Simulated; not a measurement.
# C2Ag2Si8, r2SCAN: a self-consistent calculation at fixed positions

Program: an electronic-structure code (development build), plane waves with its own PAW datasets. The cell is a known structure type with other elements put in, at an estimated volume. It was generated, and needn't be a real material.

## Input

Lengths are in Å, energies in eV and positions fractional. Keys for the starting density, mixing and convergence are left out.

```yaml
crystal:
  lattice:
    - [0.0, 6.036573, 0.0]
    - [6.036573, 0.0, 0.0]
    - [3.018286, 3.018286, -6.625578]
  atoms:
    - { symbol: C, position: [0.375, 0.125, 0.75] }
    - { symbol: C, position: [0.625, 0.875, 0.25] }
    - { symbol: Ag, position: [0.125, 0.375, 0.25] }
    - { symbol: Ag, position: [0.875, 0.625, 0.75] }
    - { symbol: Si, position: [0.42408, 0.27248, 0.91624] }
    - { symbol: Si, position: [0.77248, 0.65968, 0.41624] }
    - { symbol: Si, position: [0.15968, 0.81128, 0.91624] }
    - { symbol: Si, position: [0.31128, 0.92408, 0.41624] }
    - { symbol: Si, position: [0.57592, 0.72752, 0.08376] }
    - { symbol: Si, position: [0.22752, 0.34032, 0.58376] }
    - { symbol: Si, position: [0.84032, 0.18872, 0.08376] }
    - { symbol: Si, position: [0.68872, 0.07592, 0.58376] }
kpoints:
  mp_grid: { grid: [4, 4, 3], shift: [0.0, 0.0, 0.5] }
magnetization:
  spin_polarized: false
scf:
  occupations: { method: gaussian, width: 0.0819 }
  lower_state_search: "off"
hamiltonian:
  pseudopotentials: { kind: paw }
  xc: r2scan
total_charge: -1
basis:
  ecutwfc: 500
```

## Result

- Free energy: -20803.9942 eV per cell, -1733.6662 eV per atom (its zero depends on the PAW datasets)
- Energy extrapolated to zero smearing: -20803.9803 eV per cell
- Valence electrons: 79
- k-points at the start of the run: 26
- Spin: not polarised

Electrons near each atom are the smooth valence density's integral over a sphere (radii in Å: C 1.06, Ag 1.40, Si 1.40). The spheres may overlap, only waves up to 11 Å⁻¹ are summed, and the values aren't ionic charges.

| Atom | Electrons |
|---|---|
| C 1 | 4.03 |
| C 2 | 4.03 |
| Ag 3 | 18.01 |
| Ag 4 | 18.01 |
| Si 5 | 3.12 |
| Si 6 | 3.12 |
| Si 7 | 3.12 |
| Si 8 | 3.12 |
| Si 9 | 3.12 |
| Si 10 | 3.12 |
| Si 11 | 3.12 |
| Si 12 | 3.12 |

Long-wave Fourier components of the smooth valence density, as its integral over the cell times exp(-iG·r), in electrons:

| h k l | d, Å | Re | Im |
|---|---|---|---|
| 0 1 0 | 5.493 | -15.6 | 0.00 |
| 0 1 1 | 5.493 | -15.6 | 0.00 |
| 1 0 1 | 5.493 | -15.6 | 0.00 |
| 1 0 0 | 5.493 | 15.6 | 0.00 |
| 1 1 0 | 3.588 | -34.3 | 0.00 |
| 1 1 2 | 3.588 | 34.3 | 0.00 |
| 1 -1 1 | 3.588 | 34.3 | 0.00 |
| 1 -1 -1 | 3.588 | -34.3 | 0.00 |
| 0 1 -1 | 3.565 | 13.6 | 0.00 |
| 1 0 2 | 3.565 | -13.6 | 0.00 |
| 0 1 2 | 3.565 | 13.6 | 0.00 |
| 1 0 -1 | 3.565 | 13.6 | 0.00 |
| 0 0 2 | 3.313 | -27.0 | 0.00 |
| 0 2 1 | 3.018 | 25.9 | 0.00 |

This state isn't known to be the ground state.
